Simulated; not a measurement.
# Ge2S2Co3, r2SCAN: a self-consistent calculation at fixed positions

Program: an electronic-structure code (development build), plane waves with its own PAW datasets. The cell is a known structure type with other elements put in, then strained and with its atoms displaced. It was generated, and needn't be a real material.

## Input

Lengths are in Å, energies in eV and positions fractional. Keys for the starting density, mixing and convergence are left out.

```yaml
crystal:
  lattice:
    - [2.446994, 1.632141, 4.053563]
    - [-2.703553, 1.504218, 4.258783]
    - [-0.239065, -3.078695, 4.135496]
  atoms:
    - { symbol: Ge, position: [0.5365, 0.516479, 0.49926] }
    - { symbol: S, position: [0.207861, 0.235952, 0.22124] }
    - { symbol: S, position: [0.764947, 0.787361, 0.825717] }
    - { symbol: Co, position: [0.520151, 0.386127, 0.057006] }
    - { symbol: Co, position: [0.045255, 0.48998, 0.516984] }
    - { symbol: Co, position: [0.525037, 0.994267, 0.489995] }
    - { symbol: Ge, position: [0.993992, 0.971842, 0.027614] }
kpoints:
  mp_grid: { grid: [4, 4, 4], shift: [0.5, 0.0, 0.5] }
magnetization:
  spin_polarized: true
scf:
  occupations: { method: gaussian, width: 0.0401 }
hamiltonian:
  pseudopotentials: { kind: paw }
  xc: r2scan
total_charge: -1
basis:
  ecutwfc: 500
```

## Result

- Free energy: -25797.1549 eV per cell, -3685.3078 eV per atom (its zero depends on the PAW datasets)
- Energy extrapolated to zero smearing: -25797.1542 eV per cell
- Valence electrons: 92
- k-points at the start of the run: 32
- Spin: collinear
- Total spin moment of the cell: about 2.4 μB

Electrons near each atom are the smooth valence density's integral over a sphere (radii in Å: Ge 1.40, S 1.32, Co 1.39). The spheres may overlap, only waves up to 11 Å⁻¹ are summed, and the values aren't ionic charges. The spin moments are the program's own, from other spheres that don't overlap.

| Atom | Electrons | Spin moment, μB |
|---|---|---|
| Ge 1 | 13.00 | -0.03 |
| S 2 | 6.49 | 0.02 |
| S 3 | 5.72 | 0.04 |
| Co 4 | 17.90 | 0.71 |
| Co 5 | 17.20 | 0.92 |
| Co 6 | 17.74 | 0.75 |
| Ge 7 | 13.06 | 0.00 |

Long-wave Fourier components of the smooth valence density, as its integral over the cell times exp(-iG·r), in electrons:

| h k l | d, Å | Re | Im |
|---|---|---|---|
| 0 0 1 | 4.331 | -13.0 | -6.88 |
| 0 1 0 | 4.249 | -9.73 | -6.85 |
| 1 0 0 | 4.216 | -13.1 | 3.13 |
| 1 1 1 | 4.139 | 37.8 | 2.57 |
| 0 1 1 | 3.812 | 2.42 | -6.62 |
| 1 1 0 | 3.740 | -1.75 | 11.3 |
| 1 0 1 | 3.471 | 3.87 | 6.82 |
| 1 0 -1 | 2.710 | 10.0 | -2.49 |
| 1 2 1 | 2.631 | 13.1 | -9.21 |
| 0 1 -1 | 2.595 | 15.2 | -5.71 |
| 1 -1 0 | 2.567 | 6.57 | -4.19 |
| 1 1 2 | 2.566 | 8.38 | -1.27 |
| 2 1 1 | 2.497 | 5.06 | -9.32 |
| 0 1 2 | 2.301 | -12.9 | 3.51 |

This state isn't known to be the ground state.
